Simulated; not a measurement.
# F6MnCs, PBE: a self-consistent calculation at fixed positions

Program: an electronic-structure code (development build), plane waves with its own PAW datasets. The cell is a known structure type with other elements put in, at an estimated volume. It was generated, and needn't be a real material.

## Input

Lengths are in Å, energies in eV and positions fractional. Keys for the starting density, mixing and convergence are left out.

```yaml
crystal:
  lattice:
    - [3.875408, 2.237472, 2.678024]
    - [-3.875408, 2.237472, 2.678024]
    - [0.0, -4.474934, 2.678024]
  atoms:
    - { symbol: F, position: [0.1926, 0.9201, 0.2905] }
    - { symbol: F, position: [0.2905, 0.1926, 0.9201] }
    - { symbol: F, position: [0.9201, 0.2905, 0.1926] }
    - { symbol: F, position: [0.8074, 0.0799, 0.7095] }
    - { symbol: F, position: [0.7095, 0.8074, 0.0799] }
    - { symbol: F, position: [0.0799, 0.7095, 0.8074] }
    - { symbol: Mn, position: [0.0, 0.0, 0.0] }
    - { symbol: Cs, position: [0.5, 0.5, 0.5] }
kpoints:
  mp_grid: { grid: [4, 4, 4], shift: [0.5, 0.5, 0.5] }
magnetization:
  spin_polarized: false
scf:
  occupations: { method: cold, width: 0.0384 }
  lower_state_search: "off"
hamiltonian:
  pseudopotentials: { kind: paw }
  xc: pbe
basis:
  ecutwfc: 420
```

## Result

- Free energy: -14420.7373 eV per cell, -1802.5922 eV per atom (its zero depends on the PAW datasets)
- Energy extrapolated to zero smearing: -14420.7337 eV per cell
- Valence electrons: 66
- k-points at the start of the run: 12
- Spin: not polarised

Electrons near each atom are the smooth valence density's integral over a sphere (radii in Å: F 0.96, Mn 1.40, Cs 1.40). The spheres may overlap, only waves up to 11 Å⁻¹ are summed, and the values aren't ionic charges.

| Atom | Electrons |
|---|---|
| F 1 | 6.62 |
| F 2 | 6.62 |
| F 3 | 6.62 |
| F 4 | 6.62 |
| F 5 | 6.62 |
| F 6 | 6.62 |
| Mn 7 | 16.11 |
| Cs 8 | 6.69 |

Long-wave Fourier components of the smooth valence density, as its integral over the cell times exp(-iG·r), in electrons:

| h k l | d, Å | Re | Im |
|---|---|---|---|
| 0 0 1 | 5.151 | 19.3 | 0.00 |
| 0 1 0 | 5.151 | 19.3 | 0.00 |
| 1 0 0 | 5.151 | 19.3 | 0.00 |
| 0 1 -1 | 3.875 | 15.8 | 0.00 |
| 1 0 -1 | 3.875 | 15.8 | 0.00 |
| 1 -1 0 | 3.875 | 15.8 | 0.00 |
| 0 1 1 | 3.447 | 14.8 | 0.00 |
| 1 0 1 | 3.447 | 14.8 | 0.00 |
| 1 1 0 | 3.447 | 14.8 | 0.00 |
| 1 1 -1 | 3.097 | 12.6 | 0.00 |
| 1 -1 1 | 3.097 | 12.6 | 0.00 |
| 1 -1 -1 | 3.097 | 12.6 | 0.00 |
| 1 1 1 | 2.678 | -17.9 | 0.00 |
| 0 0 2 | 2.576 | 0.43 | 0.00 |

This state isn't known to be the ground state.
